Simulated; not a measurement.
# Ba3In2Cl2O5, a composed functional: a self-consistent calculation at fixed positions

Program: an electronic-structure code (development build), plane waves with its own PAW datasets. The cell is disordered. It was generated, and needn't be a real material.

## Input

Lengths are in Å, energies in eV and positions fractional. Keys for the starting density, mixing and convergence are left out.

```yaml
crystal:
  lattice:
    - [6.147476, 1.271652, -1.115386]
    - [0.690477, 6.765968, -1.395879]
    - [-0.42302, -0.312243, 6.403202]
  atoms:
    - { symbol: Ba, position: [0.696201, 0.690799, 0.380301] }
    - { symbol: Ba, position: [0.007991, 0.16219, 0.194169] }
    - { symbol: Ba, position: [0.249318, 0.999966, 0.708559] }
    - { symbol: In, position: [0.194158, 0.562412, 0.219307] }
    - { symbol: In, position: [0.488481, 0.436306, 0.910833] }
    - { symbol: Cl, position: [0.743234, 0.666651, 0.902841] }
    - { symbol: Cl, position: [0.736562, 0.9751, 0.807966] }
    - { symbol: O, position: [0.297218, 0.574607, 0.598094] }
    - { symbol: O, position: [0.668682, 0.959717, 0.110752] }
    - { symbol: O, position: [0.579818, 0.316208, 0.328983] }
    - { symbol: O, position: [0.859343, 0.34533, 0.786176] }
    - { symbol: O, position: [0.538795, 0.124956, 0.462122] }
kpoints:
  mp_grid: { grid: [3, 3, 3], shift: [0.5, 0.0, 0.5] }
magnetization:
  spin_polarized: false
scf:
  occupations: { method: fermi_dirac }
  lower_state_search: "off"
hamiltonian:
  pseudopotentials: { kind: paw }
  xc: { exchange: { b88: 0.5, rpbe: 0.5 }, correlation: pbe }
basis:
  ecutwfc: 420
```

## Result

- Free energy: -34126.7640 eV per cell, -2843.8970 eV per atom (its zero depends on the PAW datasets)
- Energy extrapolated to zero smearing: -34126.6540 eV per cell
- Valence electrons: 100
- k-points at the start of the run: 14
- Spin: not polarised

Electrons near each atom are the smooth valence density's integral over a sphere (radii in Å: Ba 1.40, In 1.40, Cl 1.28, O 0.95). The spheres may overlap, only waves up to 11 Å⁻¹ are summed, and the values aren't ionic charges.

| Atom | Electrons |
|---|---|
| Ba 1 | 7.41 |
| Ba 2 | 7.39 |
| Ba 3 | 7.37 |
| In 4 | 11.44 |
| In 5 | 11.38 |
| Cl 6 | 6.28 |
| Cl 7 | 6.35 |
| O 8 | 5.48 |
| O 9 | 5.44 |
| O 10 | 5.36 |
| O 11 | 5.44 |
| O 12 | 5.32 |

Long-wave Fourier components of the smooth valence density, as its integral over the cell times exp(-iG·r), in electrons:

| h k l | d, Å | Re | Im |
|---|---|---|---|
| 0 1 0 | 6.446 | -10.3 | -3.27 |
| 0 0 1 | 6.112 | 6.44 | -2.02 |
| 1 0 0 | 5.930 | -14.4 | 7.84 |
| 1 1 0 | 5.140 | 5.15 | 12.1 |
| 0 1 -1 | 4.926 | -4.42 | -4.71 |
| 1 1 -1 | 4.712 | -8.68 | -3.59 |
| 1 0 -1 | 4.700 | 5.64 | 11.3 |
| 0 1 1 | 4.067 | -3.57 | 2.90 |
| 1 0 1 | 3.918 | -0.24 | 4.02 |
| 1 -1 0 | 3.859 | 2.30 | 8.13 |
| 1 1 1 | 3.446 | 12.6 | 3.49 |
| 1 2 -1 | 3.280 | 0.92 | 0.64 |
| 1 -1 -1 | 3.268 | 2.62 | 1.66 |
| 1 -1 1 | 3.257 | 15.2 | 9.23 |

This state isn't known to be the ground state.
